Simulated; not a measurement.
# NiCo2S4, a composed functional: a self-consistent calculation at fixed positions

Program: an electronic-structure code (development build), plane waves with its own PAW datasets. The cell is a known structure type with other elements put in, at an estimated volume. It was generated, and needn't be a real material.

## Input

Lengths are in Å, energies in eV and positions fractional. Keys for the starting density, mixing and convergence are left out.

```yaml
crystal:
  lattice:
    - [0.0, 3.34291114, 0.0]
    - [5.79003511, 0.0, 0.0]
    - [-2.8848732, 1.67145557, -5.81045013]
  atoms:
    - { symbol: Ni, position: [0.0, 0.0, 0.0] }
    - { symbol: Co, position: [0.25, 0.75, 0.5] }
    - { symbol: Co, position: [0.75, 0.25, 0.5] }
    - { symbol: S, position: [0.375, 0.95833, 0.25] }
    - { symbol: S, position: [0.625, 0.04167, 0.75] }
    - { symbol: S, position: [0.875, 0.45833, 0.25] }
    - { symbol: S, position: [0.125, 0.54167, 0.75] }
kpoints:
  mp_grid: { grid: [6, 4, 3], shift: [0.0, 0.0, 0.5] }
magnetization:
  spin_polarized: false
scf:
  occupations: { method: fermi_dirac }
  lower_state_search: "off"
hamiltonian:
  pseudopotentials: { kind: paw }
  xc: { exchange: { b88: 0.22, rpw86: 0.78 }, correlation: pbesol }
basis:
  ecutwfc: 420
```

## Result

- Free energy: -19842.2119 eV per cell, -2834.6017 eV per atom (its zero depends on the PAW datasets)
- Energy extrapolated to zero smearing: -19842.1130 eV per cell
- Valence electrons: 76
- k-points at the start of the run: 38
- Spin: not polarised

Electrons near each atom are the smooth valence density's integral over a sphere (radii in Å: Ni 1.38, Co 1.39, S 1.32). The spheres may overlap, only waves up to 11 Å⁻¹ are summed, and the values aren't ionic charges.

| Atom | Electrons |
|---|---|
| Ni 1 | 17.59 |
| Co 2 | 16.64 |
| Co 3 | 16.64 |
| S 4 | 5.36 |
| S 5 | 5.36 |
| S 6 | 5.26 |
| S 7 | 5.26 |

Long-wave Fourier components of the smooth valence density, as the integral over the cell of the density times exp(-iG·r), in electrons:

| h k l | d, Å | Re | Im |
|---|---|---|---|
| 0 0 1 | 5.811 | -14.5 | 0.00 |
| 0 1 0 | 5.186 | 16.1 | 0.00 |
| 0 1 -1 | 5.179 | 16.1 | 0.00 |
| 0 1 1 | 3.222 | 14.0 | 0.00 |
| 0 1 -2 | 3.217 | 13.9 | 0.00 |
| 1 0 0 | 3.213 | 14.0 | 0.00 |
| 1 0 1 | 3.213 | 14.0 | 0.00 |
| 0 0 2 | 2.905 | 28.3 | 0.00 |
| 1 1 0 | 2.895 | 33.2 | 0.00 |
| 1 -1 1 | 2.895 | 33.2 | 0.00 |
| 0 2 -1 | 2.895 | 33.2 | 0.00 |
| 0 2 0 | 2.593 | -3.86 | 0.00 |
| 1 1 1 | 2.592 | -17.3 | 0.00 |
| 1 -1 0 | 2.592 | -17.3 | 0.00 |

This state isn't known to be the ground state. Spin polarisation was switched off, and a magnetic state may lie much lower.
